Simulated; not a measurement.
# Mo2Al2B2, PBE: a self-consistent calculation at fixed positions

Program: an electronic-structure code (development build), plane waves with its own PAW datasets. The cell matches entry 1528606 of the Crystallography Open Database, at 0.977 times its volume per atom.

## Input

Lengths are in Å, energies in eV and positions fractional. Keys for the starting density, mixing and convergence are left out.

```yaml
crystal:
  lattice:
    - [3.186787, 0.0, 0.0]
    - [1.593393, -6.937611, 0.0]
    - [0.0, 0.0, -3.07765]
  atoms:
    - { symbol: Mo, position: [0.0891, 0.8218, 0.75] }
    - { symbol: Mo, position: [0.9109, 0.1782, 0.25] }
    - { symbol: Al, position: [0.304, 0.392, 0.75] }
    - { symbol: Al, position: [0.696, 0.608, 0.25] }
    - { symbol: B, position: [0.465, 0.07, 0.75] }
    - { symbol: B, position: [0.535, 0.93, 0.25] }
kpoints:
  mp_grid: { grid: [6, 3, 6], shift: [0.0, 0.5, 0.5] }
magnetization:
  spin_polarized: false
scf:
  occupations: { method: fermi_dirac }
  lower_state_search: "off"
hamiltonian:
  pseudopotentials: { kind: paw }
  xc: pbe
basis:
  ecutwfc: 420
```

## Result

- Free energy: -11301.5062 eV per cell, -1883.5844 eV per atom (its zero depends on the PAW datasets)
- Energy extrapolated to zero smearing: -11301.4798 eV per cell
- Valence electrons: 40
- k-points at the start of the run: 30
- Spin: not polarised

Electrons near each atom are the smooth valence density's integral over a sphere (radii in Å: Mo 1.40, Al 1.40, B 1.15). The spheres may overlap, only waves up to 11 Å⁻¹ are summed, and the values aren't ionic charges.

| Atom | Electrons |
|---|---|
| Mo 1 | 13.08 |
| Mo 2 | 13.08 |
| Al 3 | 2.60 |
| Al 4 | 2.60 |
| B 5 | 3.35 |
| B 6 | 3.35 |

Long-wave Fourier components of the smooth valence density, as its integral over the cell times exp(-iG·r), in electrons:

| h k l | d, Å | Re | Im |
|---|---|---|---|
| 0 1 0 | 6.938 | 12.0 | 0.00 |
| 0 2 0 | 3.469 | -8.53 | 0.00 |
| 1 0 0 | 3.106 | 10.4 | 0.00 |
| 1 1 0 | 3.106 | 10.4 | 0.00 |
| 0 1 1 | 2.813 | -11.4 | 0.00 |
| 0 1 -1 | 2.813 | 11.4 | 0.00 |
| 1 2 0 | 2.624 | -2.79 | 0.00 |
| 1 -1 0 | 2.624 | -2.79 | 0.00 |
| 0 3 0 | 2.312 | -10.2 | 0.00 |
| 0 2 1 | 2.302 | -7.34 | 0.00 |
| 0 2 -1 | 2.302 | 7.34 | 0.00 |
| 1 0 1 | 2.186 | 5.61 | 0.00 |
| 1 0 -1 | 2.186 | -5.61 | 0.00 |
| 1 1 1 | 2.186 | -5.61 | 0.00 |

This state isn't known to be the ground state.
